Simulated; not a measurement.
# In8Ni2La2, PBE: a self-consistent calculation at fixed positions

Program: an electronic-structure code (development build), plane waves with its own PAW datasets. The cell is a slab in vacuum. It was generated, and needn't be a real material.

## Input

Lengths are in Å, energies in eV and positions fractional. Keys for the starting density, mixing and convergence are left out.

```yaml
crystal:
  lattice:
    - [4.408994, 0.0, 0.0]
    - [2.708821, 8.386699, 0.0]
    - [0.0, 0.0, 16.707919]
  atoms:
    - { symbol: In, position: [0.437687, 0.042662, 0.280276] }
    - { symbol: In, position: [0.48636, 0.997111, 0.062378] }
    - { symbol: Ni, position: [0.810266, 0.449113, 0.153733] }
    - { symbol: Ni, position: [0.053802, 0.583107, 0.394015] }
    - { symbol: In, position: [0.303526, 0.412084, 0.259635] }
    - { symbol: In, position: [0.738814, 0.614985, 0.048984] }
    - { symbol: In, position: [0.663346, 0.653266, 0.292574] }
    - { symbol: In, position: [0.290092, 0.39596, 0.076517] }
    - { symbol: La, position: [0.082224, 0.763077, 0.165132] }
    - { symbol: La, position: [0.821581, 0.239123, 0.379775] }
    - { symbol: In, position: [0.878669, 0.151794, 0.148066] }
    - { symbol: In, position: [0.036866, 0.864608, 0.392026] }
kpoints:
  mp_grid: { grid: [4, 2, 1], shift: [0.0, 0.5, 0.0] }
magnetization:
  spin_polarized: false
scf:
  occupations: { method: fermi_dirac }
  lower_state_search: "off"
hamiltonian:
  pseudopotentials: { kind: paw }
  xc: pbe
basis:
  ecutwfc: 420
```

## Result

- Free energy: -68960.1349 eV per cell, -5746.6779 eV per atom (its zero depends on the PAW datasets)
- Energy extrapolated to zero smearing: -68959.9961 eV per cell
- Valence electrons: 162
- k-points at the start of the run: 4
- Spin: not polarised

Electrons near each atom are the smooth valence density's integral over a sphere (radii in Å: In 1.40, Ni 1.38, La 1.40). The spheres may overlap, only waves up to 11 Å⁻¹ are summed, and the values aren't ionic charges.

| Atom | Electrons |
|---|---|
| In 1 | 11.47 |
| In 2 | 11.41 |
| Ni 3 | 17.92 |
| Ni 4 | 17.47 |
| In 5 | 11.56 |
| In 6 | 11.69 |
| In 7 | 11.59 |
| In 8 | 11.59 |
| La 9 | 8.27 |
| La 10 | 8.20 |
| In 11 | 11.53 |
| In 12 | 11.47 |

Long-wave Fourier components of the smooth valence density, as its integral over the cell times exp(-iG·r), in electrons:

| h k l | d, Å | Re | Im |
|---|---|---|---|
| 0 0 1 | 16.708 | 20.2 | -112 |
| 0 1 0 | 8.387 | -27.2 | 3.83 |
| 0 0 2 | 8.354 | -15.2 | -11.1 |
| 0 1 1 | 7.495 | -5.64 | 7.34 |
| 0 1 -1 | 7.495 | -4.68 | -30.7 |
| 0 1 2 | 5.919 | -15.9 | 12.4 |
| 0 1 -2 | 5.919 | 21.0 | 1.32 |
| 0 0 3 | 5.569 | 10.5 | -40.7 |
| 0 1 3 | 4.639 | 10.1 | 22.8 |
| 0 1 -3 | 4.639 | -1.97 | 6.32 |
| 1 1 0 | 4.321 | -19.2 | 2.60 |
| 1 0 0 | 4.196 | 15.2 | 11.1 |
| 0 2 0 | 4.193 | 26.1 | -8.77 |
| 1 1 1 | 4.184 | -9.49 | -7.56 |

This state isn't known to be the ground state.
